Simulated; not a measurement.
# Cl6Cu4Cs2, LDA: a self-consistent calculation at fixed positions

Program: an electronic-structure code (development build), plane waves with its own PAW datasets. The cell matches entry 2310349 of the Crystallography Open Database, at 1.044 times its volume per atom.

## Input

Lengths are in Å, energies in eV and positions fractional. Keys for the starting density, mixing and convergence are left out.

```yaml
crystal:
  lattice:
    - [4.81322062, 6.02540158, 0.0]
    - [4.81322062, -6.02540158, 0.0]
    - [0.0, 0.0, -5.69065705]
  atoms:
    - { symbol: Cl, position: [0.616, 0.82, 0.75] }
    - { symbol: Cl, position: [0.384, 0.18, 0.25] }
    - { symbol: Cl, position: [0.82, 0.616, 0.25] }
    - { symbol: Cl, position: [0.18, 0.384, 0.75] }
    - { symbol: Cu, position: [0.836, 0.836, 0.0] }
    - { symbol: Cu, position: [0.164, 0.164, 0.5] }
    - { symbol: Cu, position: [0.164, 0.164, 0.0] }
    - { symbol: Cu, position: [0.836, 0.836, 0.5] }
    - { symbol: Cs, position: [0.683, 0.317, 0.75] }
    - { symbol: Cs, position: [0.317, 0.683, 0.25] }
    - { symbol: Cl, position: [0.12, 0.88, 0.75] }
    - { symbol: Cl, position: [0.88, 0.12, 0.25] }
kpoints:
  mp_grid: { grid: [3, 3, 3], shift: [0.0, 0.0, 0.0] }
magnetization:
  spin_polarized: false
scf:
  occupations: { method: fermi_dirac }
  lower_state_search: "off"
hamiltonian:
  pseudopotentials: { kind: paw }
  xc: lda
basis:
  ecutwfc: 420
```

## Result

- Free energy: -43507.7198 eV per cell, -3625.6433 eV per atom (its zero depends on the PAW datasets)
- Energy extrapolated to zero smearing: -43507.7196 eV per cell
- Valence electrons: 136
- k-points at the start of the run: 8
- Spin: not polarised

Electrons near each atom are the smooth valence density's integral over a sphere (radii in Å: Cl 1.28, Cu 1.40, Cs 1.40). The spheres may overlap, only waves up to 11 Å⁻¹ are summed, and the values aren't ionic charges.

| Atom | Electrons |
|---|---|
| Cl 1 | 6.28 |
| Cl 2 | 6.28 |
| Cl 3 | 6.28 |
| Cl 4 | 6.28 |
| Cu 5 | 18.64 |
| Cu 6 | 18.64 |
| Cu 7 | 18.64 |
| Cu 8 | 18.64 |
| Cs 9 | 6.66 |
| Cs 10 | 6.66 |
| Cl 11 | 6.17 |
| Cl 12 | 6.17 |

Long-wave Fourier components of the smooth valence density, as its integral over the cell times exp(-iG·r), in electrons:

| h k l | d, Å | Re | Im |
|---|---|---|---|
| 0 1 0 | 7.521 | 36.4 | 0.00 |
| 1 0 0 | 7.521 | 36.4 | 0.00 |
| 1 -1 0 | 6.025 | 69.2 | 0.00 |
| 1 1 0 | 4.813 | -29.9 | 0.00 |
| 0 1 1 | 4.538 | 0.03 | 0.00 |
| 0 1 -1 | 4.538 | -0.03 | 0.00 |
| 1 0 1 | 4.538 | -0.03 | 0.00 |
| 1 0 -1 | 4.538 | 0.03 | 0.00 |
| 1 -1 1 | 4.137 | -1.83 | 0.00 |
| 1 -1 -1 | 4.137 | 1.83 | 0.00 |
| 0 2 0 | 3.761 | -39.8 | 0.00 |
| 2 0 0 | 3.761 | -39.8 | 0.00 |
| 1 -2 0 | 3.707 | 36.0 | 0.00 |
| 2 -1 0 | 3.707 | 36.0 | 0.00 |

This state isn't known to be the ground state.
